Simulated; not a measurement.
# Al4Hg2Se8, PBE: a self-consistent calculation at fixed positions

Program: an electronic-structure code (development build), plane waves with its own PAW datasets. The cell is a slab in vacuum. It was generated, and needn't be a real material.

## Input

Lengths are in Å, energies in eV and positions fractional. Keys for the starting density, mixing and convergence are left out.

```yaml
crystal:
  lattice:
    - [6.687383, 0.0, 0.0]
    - [0.603099, -7.815621, 0.0]
    - [0.0, 0.0, 20.99431558]
  atoms:
    - { symbol: Al, position: [0.734075, 0.085406, 0.44781655] }
    - { symbol: Al, position: [0.104744, 0.606114, 0.58601561] }
    - { symbol: Hg, position: [0.230297, 0.338645, 0.44528421] }
    - { symbol: Hg, position: [0.593563, 0.856454, 0.59126001] }
    - { symbol: Se, position: [0.420628, 0.590847, 0.40536408] }
    - { symbol: Se, position: [0.770559, 0.120307, 0.55615922] }
    - { symbol: Se, position: [0.887765, 0.828465, 0.4177985] }
    - { symbol: Se, position: [0.245617, 0.343952, 0.56060436] }
    - { symbol: Se, position: [0.410216, 0.055545, 0.40879169] }
    - { symbol: Se, position: [0.775828, 0.574462, 0.54865737] }
    - { symbol: Se, position: [0.861656, 0.330566, 0.40763712] }
    - { symbol: Se, position: [0.224305, 0.859693, 0.5518946] }
    - { symbol: Al, position: [0.232461, 0.822413, 0.44754576] }
    - { symbol: Al, position: [0.594975, 0.363298, 0.59463592] }
kpoints:
  mp_grid: { grid: [3, 3, 1], shift: [0.5, 0.0, 0.0] }
magnetization:
  spin_polarized: false
scf:
  occupations: { method: fermi_dirac }
hamiltonian:
  pseudopotentials: { kind: paw }
  xc: pbe
basis:
  ecutwfc: 420
efield:
  axis: 3
  dipole_correction: true
```

## Result

- Free energy: -73532.5358 eV per cell, -5252.3240 eV per atom (its zero depends on the PAW datasets)
- Energy extrapolated to zero smearing: -73532.4471 eV per cell
- Valence electrons: 180
- k-points at the start of the run: 5
- Spin: not polarised

Electrons near each atom are the smooth valence density's integral over a sphere (radii in Å: Al 1.40, Hg 1.40, Se 1.40). The spheres may overlap, only waves up to 11 Å⁻¹ are summed, and the values aren't ionic charges.

| Atom | Electrons |
|---|---|
| Al 1 | 2.57 |
| Al 2 | 2.29 |
| Hg 3 | 18.78 |
| Hg 4 | 18.62 |
| Se 5 | 15.02 |
| Se 6 | 15.23 |
| Se 7 | 15.10 |
| Se 8 | 15.24 |
| Se 9 | 15.18 |
| Se 10 | 15.11 |
| Se 11 | 14.97 |
| Se 12 | 15.26 |
| Al 13 | 2.56 |
| Al 14 | 2.17 |

Long-wave Fourier components of the smooth valence density, as its integral over the cell times exp(-iG·r), in electrons:

| h k l | d, Å | Re | Im |
|---|---|---|---|
| 0 0 1 | 20.994 | -159 | -7.65 |
| 0 0 2 | 10.497 | 103 | 10.3 |
| 0 1 0 | 7.816 | 1.41 | -1.97 |
| 0 1 1 | 7.324 | -9.59 | 9.29 |
| 0 1 -1 | 7.324 | 8.16 | -3.63 |
| 0 0 3 | 6.998 | -31.5 | -5.11 |
| 1 0 0 | 6.668 | -10.3 | -2.20 |
| 1 0 1 | 6.355 | -0.76 | -0.32 |
| 1 0 -1 | 6.355 | 15.1 | 6.50 |
| 0 1 2 | 6.269 | 13.8 | -15.7 |
| 0 1 -2 | 6.269 | -16.1 | 5.89 |
| 1 0 2 | 5.628 | 14.5 | 0.35 |
| 1 0 -2 | 5.628 | -12.9 | -10.8 |
| 1 1 0 | 5.277 | -22.6 | -0.59 |

This state isn't known to be the ground state.
